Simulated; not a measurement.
# WCuO6C2, r2SCAN: a self-consistent calculation at fixed positions

Program: an electronic-structure code (development build), plane waves with its own PAW datasets. The cell is a known structure type with other elements put in, at an estimated volume. It was generated, and needn't be a real material.

## Input

Lengths are in Å, energies in eV and positions fractional. Keys for the starting density, mixing and convergence are left out.

```yaml
crystal:
  lattice:
    - [2.3349855, 4.04431188, 0.0]
    - [-2.3349855, 4.04431188, 0.0]
    - [0.0, -2.69620524, 5.22584438]
  atoms:
    - { symbol: W, position: [0.5, 0.5, 0.5] }
    - { symbol: Cu, position: [0.0, 0.0, 0.0] }
    - { symbol: O, position: [0.11149, 0.11149, 0.77337] }
    - { symbol: O, position: [0.55039, 0.11149, 0.77337] }
    - { symbol: O, position: [0.11149, 0.55039, 0.77337] }
    - { symbol: O, position: [0.44961, 0.88851, 0.22663] }
    - { symbol: O, position: [0.88851, 0.88851, 0.22663] }
    - { symbol: O, position: [0.88851, 0.44961, 0.22663] }
    - { symbol: C, position: [0.26081, 0.26081, 0.78243] }
    - { symbol: C, position: [0.73919, 0.73919, 0.21757] }
kpoints:
  mp_grid: { grid: [5, 5, 4], shift: [0.5, 0.5, 0.0] }
magnetization:
  spin_polarized: false
scf:
  occupations: { method: fermi_dirac }
  lower_state_search: "off"
hamiltonian:
  pseudopotentials: { kind: paw }
  xc: r2scan
basis:
  ecutwfc: 500
```

## Result

- Free energy: -20928.8603 eV per cell, -2092.8860 eV per atom (its zero depends on the PAW datasets)
- Energy extrapolated to zero smearing: -20928.7123 eV per cell
- Valence electrons: 77
- k-points at the start of the run: 33
- Spin: not polarised

Electrons near each atom are the smooth valence density's integral over a sphere (radii in Å: W 1.40, Cu 1.40, O 0.95, C 1.06). The spheres may overlap, only waves up to 11 Å⁻¹ are summed, and the values aren't ionic charges.

| Atom | Electrons |
|---|---|
| W 1 | 11.73 |
| Cu 2 | 19.74 |
| O 3 | 6.19 |
| O 4 | 6.19 |
| O 5 | 6.19 |
| O 6 | 6.19 |
| O 7 | 6.19 |
| O 8 | 6.19 |
| C 9 | 7.38 |
| C 10 | 7.38 |

Long-wave Fourier components of the smooth valence density, as its integral over the cell times exp(-iG·r), in electrons:

| h k l | d, Å | Re | Im |
|---|---|---|---|
| 0 0 1 | 5.226 | 12.3 | 0.00 |
| 0 1 0 | 3.916 | 12.3 | 0.00 |
| 1 0 0 | 3.916 | 12.3 | 0.00 |
| 1 1 -1 | 3.916 | 12.3 | 0.00 |
| 0 1 -1 | 3.594 | 10.8 | 0.00 |
| 1 0 -1 | 3.594 | 10.8 | 0.00 |
| 1 1 0 | 3.594 | 10.8 | 0.00 |
| 1 0 1 | 2.815 | 33.5 | 0.00 |
| 1 1 -2 | 2.815 | 33.5 | 0.00 |
| 0 1 1 | 2.815 | 33.5 | 0.00 |
| 0 0 2 | 2.613 | -6.89 | 0.00 |
| 1 -1 0 | 2.335 | 14.6 | 0.00 |
| 2 1 -1 | 2.335 | 14.6 | 0.00 |
| 1 2 -1 | 2.335 | 14.6 | 0.00 |

This state isn't known to be the ground state.
